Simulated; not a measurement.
# K4Zn4Sb4, r2SCAN: a self-consistent calculation at fixed positions

Program: an electronic-structure code (development build), plane waves with its own PAW datasets. The cell is strained, with displaced atoms. It was generated, and needn't be a real material.

## Input

Lengths are in Å, energies in eV and positions fractional. Keys for the starting density, mixing and convergence are left out.

```yaml
crystal:
  lattice:
    - [6.847819, 3.936789, 0.02657]
    - [-2.262748, 3.902393, -0.124697]
    - [0.174924, -0.232019, 10.486116]
  atoms:
    - { symbol: K, position: [0.960336, 0.015951, 0.015031] }
    - { symbol: K, position: [0.515853, 0.507534, 0.990115] }
    - { symbol: K, position: [0.969687, 0.020472, 0.477029] }
    - { symbol: K, position: [0.494167, 0.429386, 0.503505] }
    - { symbol: Zn, position: [0.157432, 0.459213, 0.740189] }
    - { symbol: Zn, position: [0.69781, 0.011846, 0.760903] }
    - { symbol: Zn, position: [0.360223, 0.032539, 0.2497] }
    - { symbol: Zn, position: [0.860424, 0.557824, 0.262515] }
    - { symbol: Sb, position: [0.123387, 0.509039, 0.260602] }
    - { symbol: Sb, position: [0.661645, 0.00595, 0.249525] }
    - { symbol: Sb, position: [0.354008, 0.911882, 0.746182] }
    - { symbol: Sb, position: [0.795596, 0.468421, 0.763387] }
kpoints:
  mp_grid: { grid: [3, 4, 2], shift: [0.0, 0.0, 0.5] }
magnetization:
  spin_polarized: false
scf:
  occupations: { method: fermi_dirac, width: 0.0671 }
  lower_state_search: "off"
hamiltonian:
  pseudopotentials: { kind: paw }
  xc: r2scan
basis:
  ecutwfc: 500
```

## Result

- Free energy: -45471.3079 eV per cell, -3789.2757 eV per atom (its zero depends on the PAW datasets)
- Energy extrapolated to zero smearing: -45471.3045 eV per cell
- Valence electrons: 144
- k-points at the start of the run: 12
- Spin: not polarised

Electrons near each atom are the smooth valence density's integral over a sphere (radii in Å: K 1.40, Zn 1.40, Sb 1.40). The spheres may overlap, only waves up to 11 Å⁻¹ are summed, and the values aren't ionic charges.

| Atom | Electrons |
|---|---|
| K 1 | 7.82 |
| K 2 | 7.85 |
| K 3 | 7.86 |
| K 4 | 7.83 |
| Zn 5 | 11.07 |
| Zn 6 | 11.53 |
| Zn 7 | 11.15 |
| Zn 8 | 11.69 |
| Sb 9 | 13.45 |
| Sb 10 | 13.29 |
| Sb 11 | 13.17 |
| Sb 12 | 13.40 |

Long-wave Fourier components of the smooth valence density, as the integral over the cell of the density times exp(-iG·r), in electrons:

| h k l | d, Å | Re | Im |
|---|---|---|---|
| 0 0 1 | 10.474 | -0.83 | -1.30 |
| 1 0 0 | 7.899 | 0.31 | 9.50 |
| 1 0 1 | 6.327 | -2.24 | -2.65 |
| 1 0 -1 | 6.287 | -0.35 | 10.7 |
| 0 0 2 | 5.237 | -63.1 | 6.07 |
| 0 1 0 | 4.506 | -0.20 | -1.74 |
| 1 0 2 | 4.378 | -5.95 | 0.74 |
| 1 0 -2 | 4.352 | 3.66 | -3.36 |
| 0 1 -1 | 4.224 | -0.02 | 6.33 |
| 0 1 1 | 4.059 | 2.18 | -0.96 |
| 2 0 0 | 3.949 | -8.07 | 4.37 |
| 1 -1 0 | 3.920 | -20.5 | 4.33 |
| 1 1 0 | 3.908 | -16.1 | 4.01 |
| 1 -1 1 | 3.734 | -4.31 | 0.84 |

This state isn't known to be the ground state.
